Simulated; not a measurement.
# Br6TeNa2, r2SCAN: a self-consistent calculation at fixed positions

Program: an electronic-structure code (development build), plane waves with its own PAW datasets. The cell is a known structure type with other elements put in, then strained and with its atoms displaced. It was generated, and needn't be a real material.

## Input

Lengths are in Å, energies in eV and positions fractional. Keys for the starting density, mixing and convergence are left out.

```yaml
crystal:
  lattice:
    - [0.00634, 5.539237, 5.392322]
    - [5.469542, 0.04281, 5.355852]
    - [5.281807, 5.315032, 0.230546]
  atoms:
    - { symbol: Br, position: [0.757987, 0.2452, 0.246734] }
    - { symbol: Br, position: [0.253555, 0.739536, 0.254379] }
    - { symbol: Br, position: [0.241928, 0.759056, 0.754367] }
    - { symbol: Br, position: [0.755813, 0.255424, 0.746545] }
    - { symbol: Br, position: [0.24851, 0.246916, 0.757351] }
    - { symbol: Br, position: [0.74888, 0.742098, 0.261322] }
    - { symbol: Te, position: [0.98995, 0.000464, 0.000648] }
    - { symbol: Na, position: [0.258464, 0.239158, 0.243296] }
    - { symbol: Na, position: [0.752302, 0.758487, 0.747074] }
kpoints:
  mp_grid: { grid: [3, 3, 3], shift: [0.5, 0.5, 0.0] }
magnetization:
  spin_polarized: false
scf:
  occupations: { method: gaussian, width: 0.1702 }
  lower_state_search: "off"
hamiltonian:
  pseudopotentials: { kind: paw }
  xc: r2scan
basis:
  ecutwfc: 500
```

## Result

- Free energy: -26737.2286 eV per cell, -2970.8032 eV per atom (its zero depends on the PAW datasets)
- Energy extrapolated to zero smearing: -26737.2286 eV per cell
- Valence electrons: 76
- k-points at the start of the run: 14
- Spin: not polarised

Electrons near each atom are the smooth valence density's integral over a sphere (radii in Å: Br 1.40, Te 1.40, Na 1.40). The spheres may overlap, only waves up to 11 Å⁻¹ are summed, and the values aren't ionic charges.

| Atom | Electrons |
|---|---|
| Br 1 | 6.09 |
| Br 2 | 6.05 |
| Br 3 | 6.09 |
| Br 4 | 6.08 |
| Br 5 | 6.08 |
| Br 6 | 6.09 |
| Te 7 | 13.89 |
| Na 8 | 8.02 |
| Na 9 | 8.02 |

Long-wave Fourier components of the smooth valence density, as its integral over the cell times exp(-iG·r), in electrons:

| h k l | d, Å | Re | Im |
|---|---|---|---|
| 1 1 1 | 6.280 | 13.3 | 0.65 |
| 1 0 0 | 6.263 | 13.9 | 0.78 |
| 0 1 0 | 6.208 | 14.3 | -0.02 |
| 0 0 1 | 5.924 | 13.4 | -0.09 |
| 1 0 1 | 5.398 | 8.15 | 0.59 |
| 0 1 1 | 5.367 | 8.23 | -0.62 |
| 1 1 0 | 5.251 | 7.94 | 0.45 |
| 1 -1 0 | 3.875 | 16.9 | 0.19 |
| 2 1 1 | 3.864 | 16.8 | 1.21 |
| 1 2 1 | 3.826 | 16.7 | 0.84 |
| 1 1 2 | 3.741 | 16.8 | 0.78 |
| 1 0 -1 | 3.685 | 16.8 | -0.95 |
| 0 1 -1 | 3.672 | 16.9 | -1.27 |
| 2 0 1 | 3.313 | 10.9 | 1.19 |

This state isn't known to be the ground state.
